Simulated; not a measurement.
# Al2O2Cl2, r2SCAN: a self-consistent calculation at fixed positions

Program: an electronic-structure code (development build), plane waves with its own PAW datasets. The cell is strained, with displaced atoms. It was generated, and needn't be a real material.

## Input

Lengths are in Å, energies in eV and positions fractional. Keys for the starting density, mixing and convergence are left out.

```yaml
crystal:
  lattice:
    - [3.591, -0.082534, -0.101626]
    - [-0.082306, 3.75143, -0.077812]
    - [-0.215323, -0.165324, 7.708257]
  atoms:
    - { symbol: Al, position: [0.947961, 0.544938, 0.053584] }
    - { symbol: Al, position: [0.528605, 0.038054, 0.925569] }
    - { symbol: O, position: [0.94843, 0.016993, 0.922824] }
    - { symbol: O, position: [0.508231, 0.5293, 0.069051] }
    - { symbol: Cl, position: [0.01541, 0.996353, 0.2944] }
    - { symbol: Cl, position: [0.511393, 0.463137, 0.70169] }
kpoints:
  mp_grid: { grid: [5, 5, 3], shift: [0.0, 0.5, 0.5] }
magnetization:
  spin_polarized: false
scf:
  occupations: { method: gaussian, width: 0.0102 }
  lower_state_search: "off"
hamiltonian:
  pseudopotentials: { kind: paw }
  xc: r2scan
basis:
  ecutwfc: 500
```

## Result

- Free energy: -4390.7206 eV per cell, -731.7868 eV per atom (its zero depends on the PAW datasets)
- Energy extrapolated to zero smearing: -4390.7206 eV per cell
- Valence electrons: 32
- k-points at the start of the run: 38
- Spin: not polarised

Electrons near each atom are the smooth valence density's integral over a sphere (radii in Å: Al 1.40, O 0.95, Cl 1.28). The spheres may overlap, only waves up to 11 Å⁻¹ are summed, and the values aren't ionic charges.

| Atom | Electrons |
|---|---|
| Al 1 | 3.50 |
| Al 2 | 3.82 |
| O 3 | 5.95 |
| O 4 | 5.90 |
| Cl 5 | 6.22 |
| Cl 6 | 6.24 |

Long-wave Fourier components of the smooth valence density, as the integral over the cell of the density times exp(-iG·r), in electrons:

| h k l | d, Å | Re | Im |
|---|---|---|---|
| 0 0 1 | 7.694 | 10.6 | 0.42 |
| 0 0 2 | 3.847 | -0.50 | 0.33 |
| 0 1 0 | 3.746 | 0.21 | -0.52 |
| 1 0 0 | 3.584 | -0.29 | 2.28 |
| 0 1 -1 | 3.428 | -1.84 | 3.79 |
| 1 0 -1 | 3.323 | 1.02 | 5.93 |
| 0 1 1 | 3.311 | 1.73 | -2.38 |
| 1 0 1 | 3.179 | -1.46 | -1.59 |
| 0 1 -2 | 2.745 | -1.19 | -9.47 |
| 1 0 -2 | 2.701 | 0.22 | -8.07 |
| 1 -1 0 | 2.652 | 13.4 | 0.96 |
| 0 1 2 | 2.626 | 0.20 | 10.4 |
| 0 0 3 | 2.564 | 5.67 | 0.31 |
| 1 0 2 | 2.550 | -1.20 | 9.81 |

This state isn't known to be the ground state.
